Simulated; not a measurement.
# Si4Sr2Pd4, a composed functional: a self-consistent calculation at fixed positions

Program: an electronic-structure code (development build), plane waves with its own PAW datasets. The cell is strained, with displaced atoms. It was generated, and needn't be a real material.

## Input

Lengths are in Å, energies in eV and positions fractional. Keys for the starting density, mixing and convergence are left out.

```yaml
crystal:
  lattice:
    - [-2.047133, 6.602379, 5.230554]
    - [4.31356, 0.042748, 0.039736]
    - [2.132629, 2.118647, -5.085694]
  atoms:
    - { symbol: Si, position: [0.188774, 0.390871, 0.44398] }
    - { symbol: Si, position: [0.697688, 0.416198, 0.928674] }
    - { symbol: Si, position: [0.317532, 0.569683, 0.102839] }
    - { symbol: Si, position: [0.807502, 0.60631, 0.55211] }
    - { symbol: Sr, position: [0.022947, 0.009572, 0.997394] }
    - { symbol: Sr, position: [0.510562, 0.05462, 0.471221] }
    - { symbol: Pd, position: [0.397842, 0.206502, 0.922296] }
    - { symbol: Pd, position: [0.856724, 0.284644, 0.431304] }
    - { symbol: Pd, position: [0.102188, 0.764496, 0.587319] }
    - { symbol: Pd, position: [0.623195, 0.805, 0.151583] }
kpoints:
  mp_grid: { grid: [3, 5, 4], shift: [0.0, 0.0, 0.5] }
magnetization:
  spin_polarized: false
scf:
  occupations: { method: cold, width: 0.0852 }
  lower_state_search: "off"
hamiltonian:
  pseudopotentials: { kind: paw }
  xc: { exchange: { slater: 0.53, pbe: 0.47 }, correlation: pbe }
basis:
  ecutwfc: 420
```

## Result

- Free energy: -36907.3761 eV per cell, -3690.7376 eV per atom (its zero depends on the PAW datasets)
- Energy extrapolated to zero smearing: -36907.3758 eV per cell
- Valence electrons: 108
- k-points at the start of the run: 30
- Spin: not polarised

Electrons near each atom are the smooth valence density's integral over a sphere (radii in Å: Si 1.40, Sr 1.40, Pd 1.40). The spheres may overlap, only waves up to 11 Å⁻¹ are summed, and the values aren't ionic charges.

| Atom | Electrons |
|---|---|
| Si 1 | 3.32 |
| Si 2 | 3.22 |
| Si 3 | 3.36 |
| Si 4 | 4.46 |
| Sr 5 | 8.09 |
| Sr 6 | 8.17 |
| Pd 7 | 17.37 |
| Pd 8 | 17.65 |
| Pd 9 | 17.37 |
| Pd 10 | 17.44 |

Long-wave Fourier components of the smooth valence density, as its integral over the cell times exp(-iG·r), in electrons:

| h k l | d, Å | Re | Im |
|---|---|---|---|
| 1 0 0 | 8.120 | -1.70 | 4.26 |
| 0 0 1 | 5.304 | -5.04 | -5.50 |
| 1 0 -1 | 5.139 | -44.2 | -13.6 |
| 2 0 0 | 4.060 | 11.4 | -2.75 |
| 0 1 0 | 4.002 | 12.3 | -2.66 |
| 1 0 1 | 3.966 | -5.60 | 0.85 |
| 1 -1 -1 | 3.952 | 7.91 | 1.42 |
| 0 1 1 | 3.806 | 11.7 | -2.99 |
| 1 -1 0 | 3.772 | -7.89 | -8.04 |
| 2 0 -1 | 3.766 | 7.73 | -1.99 |
| 1 1 0 | 3.431 | -5.04 | 2.80 |
| 2 -1 -1 | 3.345 | 10.6 | 7.54 |
| 1 1 1 | 3.095 | -30.5 | 7.53 |
| 2 -1 0 | 3.036 | -29.0 | -7.82 |

This state isn't known to be the ground state.
